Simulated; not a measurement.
# Zr4Fe2, PBE with spin-orbit coupling: a self-consistent calculation at fixed positions

Program: an electronic-structure code (development build), plane waves with its own PAW datasets. The cell is a known structure type with other elements put in, at an estimated volume. It was generated, and needn't be a real material.

## Input

Lengths are in Å, energies in eV and positions fractional. Keys for the starting density, mixing and convergence are left out.

```yaml
crystal:
  lattice:
    - [-3.182839, 3.182839, 2.759727]
    - [3.182839, -3.182839, 2.759727]
    - [3.182839, 3.182839, -2.759727]
  atoms:
    - { symbol: Zr, position: [0.6704, 0.1704, 0.8408] }
    - { symbol: Zr, position: [0.1704, 0.3296, 0.5] }
    - { symbol: Zr, position: [0.3296, 0.8296, 0.1592] }
    - { symbol: Zr, position: [0.8296, 0.6704, 0.5] }
    - { symbol: Fe, position: [0.25, 0.25, 0.0], spin: 4, spin_axis: [0.60283, 0.60283, -0.52269] }
    - { symbol: Fe, position: [0.75, 0.75, 0.0], spin: 4, spin_axis: [0.60283, 0.60283, -0.52269] }
kpoints:
  mp_grid: { grid: [4, 4, 4], shift: [0.0, 0.0, 0.0] }
magnetization:
  noncollinear: true
  spin_orbit: true
scf:
  occupations: { method: fermi_dirac }
hamiltonian:
  pseudopotentials: { kind: paw_fr }
  xc: pbe
basis:
  ecutwfc: 420
```

## Result

- Free energy: -25701.0623 eV per cell, -4283.5104 eV per atom (its zero depends on the PAW datasets)
- Energy extrapolated to zero smearing: -25700.9304 eV per cell
- Valence electrons: 80
- k-points at the start of the run: 24
- Spin: spinor wavefunctions
- Total spin moment of the cell: about (0.2, 0.2, -0.4) μB

Electrons near each atom are the smooth valence density's integral over a sphere (radii in Å: Zr 1.40, Fe 1.40). The spheres may overlap, only waves up to 11 Å⁻¹ are summed, and the values aren't ionic charges. The spin moments are the program's own, under a smooth weight round each atom that overlaps its neighbours', so an atom can show some of a neighbour's spin and they needn't add up to the total.

| Atom | Electrons | Spin moment (x, y, z), μB |
|---|---|---|
| Zr 1 | 10.12 | -0.02, -0.02, 0.03 |
| Zr 2 | 10.12 | -0.02, -0.02, 0.03 |
| Zr 3 | 10.12 | -0.02, -0.02, 0.03 |
| Zr 4 | 10.12 | -0.02, -0.02, 0.03 |
| Fe 5 | 15.95 | 0.18, 0.18, -0.30 |
| Fe 6 | 15.95 | 0.18, 0.18, -0.30 |

Long-wave Fourier components of the smooth valence density, as its integral over the cell times exp(-iG·r), in electrons:

| h k l | d, Å | Re | Im |
|---|---|---|---|
| 1 -1 0 | 4.501 | 19.6 | 0.00 |
| 0 0 1 | 4.501 | 19.6 | 0.00 |
| 1 -1 -1 | 3.183 | 10.1 | 0.00 |
| 1 -1 1 | 3.183 | 10.1 | 0.00 |
| 1 1 -1 | 2.760 | -0.52 | 0.00 |
| 1 -2 0 | 2.530 | -14.0 | 0.00 |
| 0 1 1 | 2.530 | 14.0 | 0.00 |
| 0 1 -2 | 2.530 | -14.0 | 0.00 |
| 1 0 1 | 2.530 | -14.0 | 0.00 |
| 1 0 -2 | 2.530 | 14.0 | 0.00 |
| 1 -2 1 | 2.530 | 14.0 | 0.00 |
| 2 -1 0 | 2.530 | 14.0 | 0.00 |
| 2 -1 -1 | 2.530 | -14.0 | 0.00 |
| 0 2 -1 | 2.353 | -23.1 | 0.00 |

This state isn't known to be the ground state.
